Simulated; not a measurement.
# PrB6, PBE: a self-consistent calculation at fixed positions

Program: an electronic-structure code (development build), plane waves with its own PAW datasets. The cell matches entry 5910067 of the Crystallography Open Database, at 0.964 times its volume per atom.

## Input

Lengths are in Å, energies in eV and positions fractional. Keys for the starting density, mixing and convergence are left out.

```yaml
crystal:
  lattice:
    - [4.07022981, 0.0, 0.0]
    - [0.0, 4.07022981, 0.0]
    - [0.0, 0.0, 4.07022981]
  atoms:
    - { symbol: Pr, position: [0.0, 0.0, 0.0], spin: 2.0 }
    - { symbol: B, position: [0.5, 0.5, 0.207] }
    - { symbol: B, position: [0.5, 0.5, 0.793] }
    - { symbol: B, position: [0.207, 0.5, 0.5] }
    - { symbol: B, position: [0.793, 0.5, 0.5] }
    - { symbol: B, position: [0.5, 0.207, 0.5] }
    - { symbol: B, position: [0.5, 0.793, 0.5] }
kpoints:
  mp_grid: { grid: [5, 5, 5], shift: [0.0, 0.0, 0.0] }
magnetization:
  spin_polarized: true
scf:
  occupations: { method: tetrahedron }
hamiltonian:
  pseudopotentials: { kind: paw }
  xc: pbe
basis:
  ecutwfc: 420
```

## Result

- Free energy: -7873.3861 eV per cell, -1124.7694 eV per atom (its zero depends on the PAW datasets)
- Valence electrons: 31
- k-points at the start of the run: 63 (the crystal's symmetry wasn't imposed)
- Spin: collinear
- Total spin moment of the cell: about 2.4 μB

Electrons near each atom are the smooth valence density's integral over a sphere (radii in Å: Pr 1.40, B 1.15). The spheres may overlap, only waves up to 11 Å⁻¹ are summed, and the values aren't ionic charges. The spin moments are the program's own, from other spheres that don't overlap.

| Atom | Electrons | Spin moment, μB |
|---|---|---|
| Pr 1 | 10.44 | 2.19 |
| B 2 | 3.81 | 0.00 |
| B 3 | 3.81 | 0.00 |
| B 4 | 3.81 | 0.00 |
| B 5 | 3.81 | 0.00 |
| B 6 | 3.81 | 0.00 |
| B 7 | 3.81 | 0.00 |

Long-wave Fourier components of the smooth valence density, as its integral over the cell times exp(-iG·r), in electrons:

| h k l | d, Å | Re | Im |
|---|---|---|---|
| 0 0 1 | 4.070 | 0.92 | 0.00 |
| 0 1 0 | 4.070 | 0.92 | 0.00 |
| 1 0 0 | 4.070 | 0.92 | 0.00 |
| 0 1 1 | 2.878 | 6.57 | 0.00 |
| 0 1 -1 | 2.878 | 6.56 | 0.00 |
| 1 0 1 | 2.878 | 6.56 | 0.00 |
| 1 0 -1 | 2.878 | 6.57 | 0.00 |
| 1 1 0 | 2.878 | 6.57 | 0.00 |
| 1 -1 0 | 2.878 | 6.56 | 0.00 |
| 1 1 1 | 2.350 | 5.22 | 0.00 |
| 1 1 -1 | 2.350 | 5.22 | 0.00 |
| 1 -1 1 | 2.350 | 5.21 | 0.00 |
| 1 -1 -1 | 2.350 | 5.22 | 0.00 |
| 0 0 2 | 2.035 | 3.98 | 0.00 |

This state isn't known to be the ground state. An open f shell has many self-consistent states, and a run often ends in a higher one.
